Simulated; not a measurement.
# Gd2B4Co4, PBE: a self-consistent calculation at fixed positions

Program: an electronic-structure code (development build), plane waves with its own PAW datasets. The cell matches entry 1510993 of the Crystallography Open Database, at 1.019 times its volume per atom.

## Input

Lengths are in Å, energies in eV and positions fractional. Keys for the starting density, mixing and convergence are left out.

```yaml
crystal:
  lattice:
    - [0.0, 0.0, 9.600221]
    - [-3.59555447, 3.59555447, 0.0]
    - [1.79777723, 1.79777723, -4.8001105]
  atoms:
    - { symbol: Gd, position: [0.0, 0.0, 0.0] }
    - { symbol: Gd, position: [0.5, 0.5, 0.0] }
    - { symbol: B, position: [0.375, 0.0, 0.0] }
    - { symbol: B, position: [0.875, 0.5, 0.0] }
    - { symbol: B, position: [0.125, 0.5, 0.0] }
    - { symbol: B, position: [0.625, 0.0, 0.0] }
    - { symbol: Co, position: [0.0, 0.75, 0.5] }
    - { symbol: Co, position: [0.5, 0.25, 0.5] }
    - { symbol: Co, position: [0.0, 0.25, 0.5] }
    - { symbol: Co, position: [0.5, 0.75, 0.5] }
kpoints:
  mp_grid: { grid: [4, 4, 7], shift: [0.5, 0.0, 0.0] }
magnetization:
  spin_polarized: true
scf:
  occupations: { method: fermi_dirac }
hamiltonian:
  pseudopotentials: { kind: paw }
  xc: pbe
basis:
  ecutwfc: 420
```

## Result

- Free energy: -39796.9660 eV per cell, -3979.6966 eV per atom (its zero depends on the PAW datasets)
- Energy extrapolated to zero smearing: -39796.8633 eV per cell
- Valence electrons: 116
- k-points at the start of the run: 42
- Spin: collinear
- Total spin moment of the cell: about 14.1 μB

Electrons near each atom are the smooth valence density's integral over a sphere (radii in Å: Gd 1.40, B 1.15, Co 1.39). The spheres may overlap, only waves up to 11 Å⁻¹ are summed, and the values aren't ionic charges. The spin moments are the program's own, from other spheres that don't overlap.

| Atom | Electrons | Spin moment, μB |
|---|---|---|
| Gd 1 | 15.79 | 6.93 |
| Gd 2 | 15.79 | 6.93 |
| B 3 | 2.76 | -0.01 |
| B 4 | 2.76 | -0.01 |
| B 5 | 2.76 | -0.01 |
| B 6 | 2.76 | -0.01 |
| Co 7 | 17.09 | -0.01 |
| Co 8 | 17.09 | -0.01 |
| Co 9 | 17.09 | -0.01 |
| Co 10 | 17.09 | -0.01 |

Long-wave Fourier components of the smooth valence density, as its integral over the cell times exp(-iG·r), in electrons:

| h k l | d, Å | Re | Im |
|---|---|---|---|
| 2 0 -1 | 4.800 | -31.8 | 0.00 |
| 1 1 0 | 3.367 | 18.3 | 0.00 |
| 1 1 -1 | 3.367 | 18.3 | 0.00 |
| 1 -1 0 | 3.367 | 18.3 | 0.00 |
| 1 -1 -1 | 3.367 | 18.3 | 0.00 |
| 0 2 0 | 2.542 | -24.0 | 0.00 |
| 0 0 1 | 2.542 | -24.0 | 0.00 |
| 4 0 -2 | 2.400 | 56.8 | 0.00 |
| 3 -1 -1 | 2.390 | 18.9 | 0.00 |
| 3 1 -2 | 2.390 | 18.9 | 0.00 |
| 3 1 -1 | 2.390 | 18.9 | 0.00 |
| 3 -1 -2 | 2.390 | 18.9 | 0.00 |
| 2 2 -1 | 2.247 | 57.2 | 0.00 |
| 2 -2 -1 | 2.247 | 57.2 | 0.00 |

This state isn't known to be the ground state.
